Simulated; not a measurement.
# Cl4Be2, RPBE: a self-consistent calculation at fixed positions

Program: an electronic-structure code (development build), plane waves with its own PAW datasets. The cell matches entry 1526848 of the Crystallography Open Database, at 1.044 times its volume per atom.

## Input

Lengths are in Å, energies in eV and positions fractional. Keys for the starting density, mixing and convergence are left out.

```yaml
crystal:
  lattice:
    - [0.0, 0.0, 5.302478]
    - [5.361316, 0.0, 0.0]
    - [2.680658, 4.974307, -2.651239]
  atoms:
    - { symbol: Cl, position: [0.11171, 0.09529, 0.22342] }
    - { symbol: Cl, position: [0.88829, 0.90471, 0.77658] }
    - { symbol: Cl, position: [0.38829, 0.31871, 0.77658] }
    - { symbol: Cl, position: [0.61171, 0.68129, 0.22342] }
    - { symbol: Be, position: [0.25, 0.0, 0.0] }
    - { symbol: Be, position: [0.75, 0.0, 0.0] }
kpoints:
  mp_grid: { grid: [4, 4, 4], shift: [0.0, 0.0, 0.0] }
magnetization:
  spin_polarized: false
scf:
  occupations: { method: gaussian, width: 0.0125 }
  lower_state_search: "off"
hamiltonian:
  pseudopotentials: { kind: paw }
  xc: rpbe
basis:
  ecutwfc: 420
```

## Result

- Free energy: -4529.0030 eV per cell, -754.8338 eV per atom (its zero depends on the PAW datasets)
- Energy extrapolated to zero smearing: -4529.0030 eV per cell
- Valence electrons: 32
- k-points at the start of the run: 18
- Spin: not polarised

Electrons near each atom are the smooth valence density's integral over a sphere (radii in Å: Cl 1.28, Be 1.31). The spheres may overlap, only waves up to 11 Å⁻¹ are summed, and the values aren't ionic charges.

| Atom | Electrons |
|---|---|
| Cl 1 | 6.31 |
| Cl 2 | 6.31 |
| Cl 3 | 6.31 |
| Cl 4 | 6.31 |
| Be 5 | 2.45 |
| Be 6 | 2.45 |

Long-wave Fourier components of the smooth valence density, as its integral over the cell times exp(-iG·r), in electrons:

| h k l | d, Å | Re | Im |
|---|---|---|---|
| 0 0 1 | 4.974 | 5.97 | 0.00 |
| 0 1 0 | 4.720 | 6.49 | 0.00 |
| 0 1 1 | 4.720 | 6.49 | 0.00 |
| 1 1 1 | 3.005 | -13.4 | 0.00 |
| 1 1 -1 | 3.005 | 13.4 | 0.00 |
| 1 -1 0 | 3.005 | 13.4 | 0.00 |
| 1 -1 -2 | 3.005 | -13.4 | 0.00 |
| 0 1 2 | 2.820 | -1.03 | 0.00 |
| 0 1 -1 | 2.820 | -1.03 | 0.00 |
| 0 2 1 | 2.681 | -9.11 | 0.00 |
| 2 0 -1 | 2.651 | 11.0 | 0.00 |
| 0 0 2 | 2.487 | -8.85 | 0.00 |
| 0 2 0 | 2.360 | -0.99 | 0.00 |
| 0 2 2 | 2.360 | -0.99 | 0.00 |

This state isn't known to be the ground state.
